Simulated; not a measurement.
# I2Ni2O8H2, PBEsol: a self-consistent calculation at fixed positions

Program: an electronic-structure code (development build), plane waves with its own PAW datasets. The cell is a known structure type with other elements put in, then strained and with its atoms displaced. It was generated, and needn't be a real material.

## Input

Lengths are in Å, energies in eV and positions fractional. Keys for the starting density, mixing and convergence are left out.

```yaml
crystal:
  lattice:
    - [4.472374, 0.022746, -0.012886]
    - [2.208855, -5.579367, -0.056249]
    - [0.019451, -0.0561, -6.435996]
  atoms:
    - { symbol: I, position: [0.75542, 0.396464, 0.648041] }
    - { symbol: I, position: [0.158256, 0.620406, 0.154046] }
    - { symbol: Ni, position: [0.450684, 0.005875, 0.892675], spin: 2.0 }
    - { symbol: Ni, position: [0.46927, 0.000948, 0.398966], spin: -2.0 }
    - { symbol: O, position: [0.719283, 0.120715, 0.645582] }
    - { symbol: O, position: [0.822031, 0.882141, 0.150023] }
    - { symbol: O, position: [0.033591, 0.320062, 0.442371] }
    - { symbol: O, position: [0.360583, 0.683506, 0.93472] }
    - { symbol: O, position: [0.591765, 0.298588, 0.440415] }
    - { symbol: O, position: [0.878963, 0.689593, 0.929788] }
    - { symbol: O, position: [0.219245, 0.178368, 0.159634] }
    - { symbol: O, position: [0.382688, 0.82566, 0.650295] }
    - { symbol: H, position: [0.034272, 0.332446, 0.160761] }
    - { symbol: H, position: [0.36704, 0.658817, 0.658416] }
kpoints:
  mp_grid: { grid: [4, 3, 3], shift: [0.0, 0.5, 0.5] }
magnetization:
  spin_polarized: true
scf:
  occupations: { method: fermi_dirac, width: 0.012 }
hamiltonian:
  pseudopotentials: { kind: paw }
  xc: pbesol
basis:
  ecutwfc: 420
```

## Result

- Free energy: -30963.0454 eV per cell, -2211.6461 eV per atom (its zero depends on the PAW datasets)
- Energy extrapolated to zero smearing: -30963.0441 eV per cell
- Valence electrons: 120
- k-points at the start of the run: 19
- Spin: collinear
- Total spin moment of the cell: about 0.1 μB

Electrons near each atom are the smooth valence density's integral over a sphere (radii in Å: I 1.40, Ni 1.38, O 0.95, H 0.66). The spheres may overlap, only waves up to 11 Å⁻¹ are summed, and the values aren't ionic charges. The spin moments are the program's own, from other spheres that don't overlap.

| Atom | Electrons | Spin moment, μB |
|---|---|---|
| I 1 | 16.85 | 0.00 |
| I 2 | 16.41 | 0.00 |
| Ni 3 | 17.42 | 1.11 |
| Ni 4 | 17.56 | -1.16 |
| O 5 | 5.84 | 0.24 |
| O 6 | 5.80 | -0.12 |
| O 7 | 5.80 | -0.06 |
| O 8 | 5.77 | 0.00 |
| O 9 | 5.86 | 0.19 |
| O 10 | 5.69 | -0.17 |
| O 11 | 5.78 | -0.02 |
| O 12 | 5.75 | 0.01 |
| H 13 | 1.03 | 0.00 |
| H 14 | 0.97 | 0.00 |

Long-wave Fourier components of the smooth valence density, as its integral over the cell times exp(-iG·r), in electrons:

| h k l | d, Å | Re | Im |
|---|---|---|---|
| 0 0 1 | 6.435 | -1.48 | 0.50 |
| 0 1 0 | 5.590 | 15.2 | 0.23 |
| 0 1 1 | 4.258 | 2.92 | 24.5 |
| 0 1 -1 | 4.184 | -2.72 | 25.3 |
| 1 0 0 | 4.167 | -22.4 | -3.91 |
| 1 1 0 | 4.138 | -20.4 | -4.48 |
| 1 1 1 | 3.500 | 9.85 | 24.4 |
| 1 0 -1 | 3.499 | 24.6 | -4.01 |
| 1 0 1 | 3.496 | -7.72 | -27.4 |
| 1 1 -1 | 3.461 | -26.3 | 2.15 |
| 0 0 2 | 3.218 | 6.80 | 1.90 |
| 1 -1 0 | 2.877 | -42.6 | -6.77 |
| 1 2 0 | 2.849 | -43.0 | -3.11 |
| 0 1 2 | 2.810 | 4.46 | 24.0 |

This state isn't known to be the ground state.
